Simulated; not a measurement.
# Os2C4, r2SCAN: a self-consistent calculation at fixed positions

Program: an electronic-structure code (development build), plane waves with its own PAW datasets. The cell is a known structure type with other elements put in, at an estimated volume. It was generated, and needn't be a real material.

## Input

Lengths are in Å, energies in eV and positions fractional. Keys for the starting density, mixing and convergence are left out.

```yaml
crystal:
  lattice:
    - [4.34707501, 0.0, 0.0]
    - [0.0, 4.89306635, 0.0]
    - [0.0, 0.0, 2.34940042]
  atoms:
    - { symbol: Os, position: [0.0, 0.0, 0.0] }
    - { symbol: Os, position: [0.5, 0.5, 0.5] }
    - { symbol: C, position: [0.1848, 0.3596, 0.0] }
    - { symbol: C, position: [0.8152, 0.6404, 0.0] }
    - { symbol: C, position: [0.6848, 0.1404, 0.5] }
    - { symbol: C, position: [0.3152, 0.8596, 0.5] }
kpoints:
  mp_grid: { grid: [4, 4, 8], shift: [0.5, 0.5, 0.5] }
magnetization:
  spin_polarized: false
scf:
  occupations: { method: fermi_dirac }
  lower_state_search: "off"
hamiltonian:
  pseudopotentials: { kind: paw }
  xc: r2scan
basis:
  ecutwfc: 500
```

## Result

- Free energy: -23787.4129 eV per cell, -3964.5688 eV per atom (its zero depends on the PAW datasets)
- Energy extrapolated to zero smearing: -23787.3654 eV per cell
- Valence electrons: 48
- k-points at the start of the run: 16
- Spin: not polarised

Electrons near each atom are the smooth valence density's integral over a sphere (radii in Å: Os 1.40, C 1.06). The spheres may overlap, only waves up to 11 Å⁻¹ are summed, and the values aren't ionic charges.

| Atom | Electrons |
|---|---|
| Os 1 | 16.90 |
| Os 2 | 16.90 |
| C 3 | 4.22 |
| C 4 | 4.22 |
| C 5 | 4.22 |
| C 6 | 4.22 |

Long-wave Fourier components of the smooth valence density, as its integral over the cell times exp(-iG·r), in electrons:

| h k l | d, Å | Re | Im |
|---|---|---|---|
| 1 1 0 | 3.250 | 17.1 | 0.00 |
| 1 -1 0 | 3.250 | 17.1 | 0.00 |
| 0 2 0 | 2.446 | 12.7 | 0.00 |
| 2 0 0 | 2.174 | 7.80 | 0.00 |
| 1 2 0 | 2.132 | 5.11 | 0.00 |
| 1 -2 0 | 2.132 | -5.11 | 0.00 |
| 0 1 1 | 2.118 | 7.96 | 0.00 |
| 0 1 -1 | 2.118 | 7.96 | 0.00 |
| 1 0 1 | 2.067 | 13.0 | 0.00 |
| 1 0 -1 | 2.067 | 13.0 | 0.00 |
| 2 1 0 | 1.986 | -2.72 | 0.00 |
| 2 -1 0 | 1.986 | 2.72 | 0.00 |
| 1 1 1 | 1.904 | -3.07 | 0.00 |
| 1 1 -1 | 1.904 | -3.07 | 0.00 |

This state isn't known to be the ground state.
